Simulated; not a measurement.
# Ti4O6, PBE: a self-consistent calculation at fixed positions

Program: an electronic-structure code (development build), plane waves with its own PAW datasets. The cell is strained, with displaced atoms. It was generated, and needn't be a real material.

## Input

Lengths are in Å, energies in eV and positions fractional. Keys for the starting density, mixing and convergence are left out.

```yaml
crystal:
  lattice:
    - [5.49679133, 0.05211136, 0.01427225]
    - [3.05105439, 4.67623635, -0.12841928]
    - [3.03403485, 1.54470692, 4.07369259]
  atoms:
    - { symbol: Ti, position: [0.09640056, 0.112432, 0.09500951] }
    - { symbol: Ti, position: [0.40479953, 0.39293418, 0.40021412] }
    - { symbol: Ti, position: [0.89213424, 0.90168091, 0.89425108] }
    - { symbol: Ti, position: [0.604743, 0.60847897, 0.59241038] }
    - { symbol: O, position: [0.7014691, 0.8043671, 0.24885035] }
    - { symbol: O, position: [0.24514818, 0.69430465, 0.81082656] }
    - { symbol: O, position: [0.79236908, 0.24934259, 0.70310692] }
    - { symbol: O, position: [0.30621635, 0.20586788, 0.74229962] }
    - { symbol: O, position: [0.75843314, 0.306397, 0.2041063] }
    - { symbol: O, position: [0.1847106, 0.75546373, 0.29998072] }
kpoints:
  mp_grid: { grid: [4, 4, 5], shift: [0.0, 0.5, 0.0] }
magnetization:
  spin_polarized: false
scf:
  occupations: { method: cold, width: 0.0782 }
  lower_state_search: "off"
hamiltonian:
  pseudopotentials: { kind: paw }
  xc: pbe
basis:
  ecutwfc: 420
```

## Result

- Free energy: -13385.9399 eV per cell, -1338.5940 eV per atom (its zero depends on the PAW datasets)
- Energy extrapolated to zero smearing: -13385.9390 eV per cell
- Valence electrons: 84
- k-points at the start of the run: 40
- Spin: not polarised

Electrons near each atom are the smooth valence density's integral over a sphere (radii in Å: Ti 1.40, O 0.95). The spheres may overlap, only waves up to 11 Å⁻¹ are summed, and the values aren't ionic charges.

| Atom | Electrons |
|---|---|
| Ti 1 | 15.71 |
| Ti 2 | 15.55 |
| Ti 3 | 15.63 |
| Ti 4 | 15.42 |
| O 5 | 6.57 |
| O 6 | 6.33 |
| O 7 | 6.22 |
| O 8 | 6.58 |
| O 9 | 6.54 |
| O 10 | 6.09 |

Long-wave Fourier components of the smooth valence density, as its integral over the cell times exp(-iG·r), in electrons:

| h k l | d, Å | Re | Im |
|---|---|---|---|
| 1 1 1 | 4.578 | -0.91 | -0.19 |
| 0 1 0 | 4.402 | -0.07 | -0.65 |
| 1 0 0 | 4.201 | 0.39 | 1.24 |
| 0 0 1 | 4.109 | -0.19 | 0.01 |
| 1 1 0 | 3.781 | 18.0 | 0.80 |
| 1 0 1 | 3.780 | 19.9 | -0.86 |
| 0 1 1 | 3.645 | 18.5 | 0.26 |
| 1 2 1 | 2.788 | -30.9 | 1.67 |
| 2 1 1 | 2.737 | -30.1 | -1.39 |
| 1 1 2 | 2.636 | -29.2 | -0.22 |
| 0 1 -1 | 2.613 | 17.1 | -0.60 |
| 1 -1 0 | 2.612 | 17.6 | 0.20 |
| 1 0 -1 | 2.486 | 16.9 | 0.01 |
| 2 2 1 | 2.383 | -0.72 | -0.26 |

This state isn't known to be the ground state.
